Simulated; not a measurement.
# Os4Th2, r2SCANh: a self-consistent calculation at fixed positions

Program: an electronic-structure code (development build), plane waves with its own PAW datasets. The cell matches entry 1539218 of the Crystallography Open Database, at 1.037 times its volume per atom.

## Input

Lengths are in Å, energies in eV and positions fractional. Keys for the starting density, mixing and convergence are left out.

```yaml
crystal:
  lattice:
    - [0.0, 3.898654, 3.898654]
    - [3.898654, 0.0, 3.898654]
    - [3.898654, 3.898654, 0.0]
  atoms:
    - { symbol: Os, position: [0.625, 0.625, 0.625] }
    - { symbol: Os, position: [0.125, 0.625, 0.625] }
    - { symbol: Os, position: [0.625, 0.625, 0.125] }
    - { symbol: Os, position: [0.625, 0.125, 0.625] }
    - { symbol: Th, position: [0.0, 0.0, 0.0] }
    - { symbol: Th, position: [0.25, 0.25, 0.25] }
kpoints:
  mp_grid: { grid: [2, 2, 2], shift: [0, 0, 0] }
magnetization:
  spin_polarized: false
scf:
  occupations: { method: fermi_dirac }
hamiltonian:
  pseudopotentials: { kind: paw }
  xc: r2scanh
basis:
  ecutwfc: 500
```

## Result

The hybrid ran on the mesh above. Its free energy and density were then corrected to a 4×4×4 mesh, by adding the change that an r2SCAN run showed between the two meshes.

- Free energy: -72071.4839 eV per cell, -12011.9140 eV per atom (its zero depends on the PAW datasets)
- Valence electrons: 88
- k-points at the start of the run: 3
- Spin: not polarised

Electrons near each atom are the smooth valence density's integral over a sphere (radii in Å: Os 1.40, Th 1.40). The spheres may overlap, only waves up to 11 Å⁻¹ are summed, and the values aren't ionic charges.

| Atom | Electrons |
|---|---|
| Os 1 | 14.91 |
| Os 2 | 14.91 |
| Os 3 | 14.91 |
| Os 4 | 14.91 |
| Th 5 | 8.61 |
| Th 6 | 8.61 |

Long-wave Fourier components of the smooth valence density, as its integral over the cell times exp(-iG·r), in electrons:

| h k l | d, Å | Re | Im |
|---|---|---|---|
| 0 1 0 | 4.502 | -10.5 | 10.5 |
| 1 0 0 | 4.502 | -10.5 | 10.5 |
| 0 0 1 | 4.502 | -10.5 | 10.5 |
| 1 1 1 | 4.502 | -10.5 | -10.5 |
| 1 -1 0 | 2.757 | 6.05 | 0.00 |
| 0 1 -1 | 2.757 | 6.05 | 0.00 |
| 1 0 -1 | 2.757 | 6.05 | 0.00 |
| 1 2 1 | 2.757 | 6.05 | 0.00 |
| 2 1 1 | 2.757 | 6.05 | 0.00 |
| 1 1 2 | 2.757 | 6.05 | 0.00 |
| 0 2 1 | 2.351 | 11.5 | 11.5 |
| 1 1 -1 | 2.351 | 11.5 | -11.5 |
| 1 2 0 | 2.351 | 11.5 | 11.5 |
| 1 -1 1 | 2.351 | 11.5 | -11.5 |

This state isn't known to be the ground state.
